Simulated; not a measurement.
# Ti4P4, r2SCAN: a self-consistent calculation at fixed positions

Program: an electronic-structure code (development build), plane waves with its own PAW datasets. The cell is a slab in vacuum. It was generated, and needn't be a real material.

## Input

Lengths are in Å, energies in eV and positions fractional. Keys for the starting density, mixing and convergence are left out.

```yaml
crystal:
  lattice:
    - [11.777203, 0.0, 0.0]
    - [0.099643, -3.715076, 0.0]
    - [0.0, 0.0, 17.08854325]
  atoms:
    - { symbol: Ti, position: [0.128433, 0.552986, 0.44208461] }
    - { symbol: Ti, position: [0.635552, 0.033691, 0.51288809] }
    - { symbol: Ti, position: [0.364552, 0.54451, 0.43499508] }
    - { symbol: Ti, position: [0.881769, 0.043785, 0.50280241] }
    - { symbol: P, position: [0.999507, 0.554772, 0.56500492] }
    - { symbol: P, position: [0.508853, 0.545593, 0.55703525] }
    - { symbol: P, position: [0.253008, 0.058908, 0.50434474] }
    - { symbol: P, position: [0.747018, 0.546533, 0.44500811] }
kpoints:
  mp_grid: { grid: [2, 5, 1], shift: [0.0, 0.5, 0.0] }
magnetization:
  spin_polarized: false
scf:
  occupations: { method: fermi_dirac }
hamiltonian:
  pseudopotentials: { kind: paw }
  xc: r2scan
basis:
  ecutwfc: 500
efield:
  axis: 3
  dipole_correction: true
  amplitude: 0.001
```

## Result

- Free energy: -13051.3364 eV per cell, -1631.4171 eV per atom (its zero depends on the PAW datasets)
- Energy extrapolated to zero smearing: -13051.1833 eV per cell
- Valence electrons: 68
- k-points at the start of the run: 6
- Spin: not polarised

Electrons near each atom are the smooth valence density's integral over a sphere (radii in Å: Ti 1.40, P 1.39). The spheres may overlap, only waves up to 11 Å⁻¹ are summed, and the values aren't ionic charges.

| Atom | Electrons |
|---|---|
| Ti 1 | 10.60 |
| Ti 2 | 10.72 |
| Ti 3 | 10.60 |
| Ti 4 | 10.64 |
| P 5 | 4.33 |
| P 6 | 4.35 |
| P 7 | 4.37 |
| P 8 | 4.45 |

Long-wave Fourier components of the smooth valence density, as its integral over the cell times exp(-iG·r), in electrons:

| h k l | d, Å | Re | Im |
|---|---|---|---|
| 0 0 1 | 17.088 | -63.7 | -5.45 |
| 1 0 0 | 11.773 | 1.13 | -0.20 |
| 1 0 1 | 9.695 | -6.48 | -0.73 |
| 1 0 -1 | 9.695 | 4.20 | -0.62 |
| 0 0 2 | 8.544 | 52.2 | 9.56 |
| 1 0 2 | 6.915 | 10.7 | 3.32 |
| 1 0 -2 | 6.915 | -8.41 | 2.72 |
| 2 0 0 | 5.886 | -2.43 | -0.42 |
| 0 0 3 | 5.696 | -37.2 | -11.6 |
| 2 0 1 | 5.566 | 3.56 | 5.33 |
| 2 0 -1 | 5.566 | 1.46 | -4.32 |
| 1 0 3 | 5.128 | -13.3 | -7.01 |
| 1 0 -3 | 5.128 | 10.8 | -5.37 |
| 2 0 2 | 4.848 | -4.53 | -8.83 |

This state isn't known to be the ground state.
